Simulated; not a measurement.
# Sb2Na5, a composed functional: a self-consistent calculation at fixed positions

Program: an electronic-structure code (development build), plane waves with its own PAW datasets. The cell is a crystal's, with a point defect. It was generated, and needn't be a real material.

## Input

Lengths are in Å, energies in eV and positions fractional. Keys for the starting density, mixing and convergence are left out.

```yaml
crystal:
  lattice:
    - [5.374398, 0.008016, -0.008621]
    - [-2.680256, 4.658998, 0.010541]
    - [-0.015287, 0.012757, 9.554249]
  atoms:
    - { symbol: Sb, position: [0.34465, 0.709413, 0.249754] }
    - { symbol: Sb, position: [0.645375, 0.257545, 0.744653] }
    - { symbol: Na, position: [0.014872, 0.988165, 0.73262] }
    - { symbol: Na, position: [0.321769, 0.66406, 0.603563] }
    - { symbol: Na, position: [0.609199, 0.354791, 0.061452] }
    - { symbol: Na, position: [0.328736, 0.718179, 0.937507] }
    - { symbol: Na, position: [0.698238, 0.403424, 0.403296] }
kpoints:
  mp_grid: { grid: [4, 4, 2], shift: [0.0, 0.0, 0.0] }
magnetization:
  spin_polarized: false
scf:
  occupations: { method: gaussian, width: 0.1325 }
  lower_state_search: "off"
hamiltonian:
  pseudopotentials: { kind: paw }
  xc: { exchange: r2scan, correlation: pbe }
basis:
  ecutwfc: 500
```

## Result

- Free energy: -20443.1615 eV per cell, -2920.4516 eV per atom (its zero depends on the PAW datasets)
- Energy extrapolated to zero smearing: -20443.1457 eV per cell
- Valence electrons: 75
- k-points at the start of the run: 20
- Spin: not polarised

Electrons near each atom are the smooth valence density's integral over a sphere (radii in Å: Sb 1.40, Na 1.40). The spheres may overlap, only waves up to 11 Å⁻¹ are summed, and the values aren't ionic charges.

| Atom | Electrons |
|---|---|
| Sb 1 | 12.99 |
| Sb 2 | 13.15 |
| Na 3 | 8.28 |
| Na 4 | 8.22 |
| Na 5 | 8.20 |
| Na 6 | 8.26 |
| Na 7 | 8.18 |

Long-wave Fourier components of the smooth valence density, as its integral over the cell times exp(-iG·r), in electrons:

| h k l | d, Å | Re | Im |
|---|---|---|---|
| 0 0 1 | 9.554 | 0.60 | 8.89 |
| 0 0 2 | 4.777 | -16.0 | -2.65 |
| 0 1 0 | 4.663 | -12.3 | 3.69 |
| 1 0 0 | 4.662 | -21.7 | -2.60 |
| 1 -1 0 | 4.651 | -21.8 | -3.76 |
| 0 1 1 | 4.195 | 12.1 | 12.0 |
| 1 0 -1 | 4.193 | 0.65 | -9.22 |
| 1 -1 -1 | 4.188 | -5.64 | -3.76 |
| 1 0 1 | 4.188 | -9.90 | 4.50 |
| 0 1 -1 | 4.186 | -8.69 | -11.9 |
| 1 -1 1 | 4.175 | 3.51 | 1.43 |
| 0 1 2 | 3.341 | -10.5 | -0.47 |
| 1 -1 -2 | 3.339 | -1.90 | 0.35 |
| 1 0 -2 | 3.339 | 1.18 | -0.78 |

This state isn't known to be the ground state.
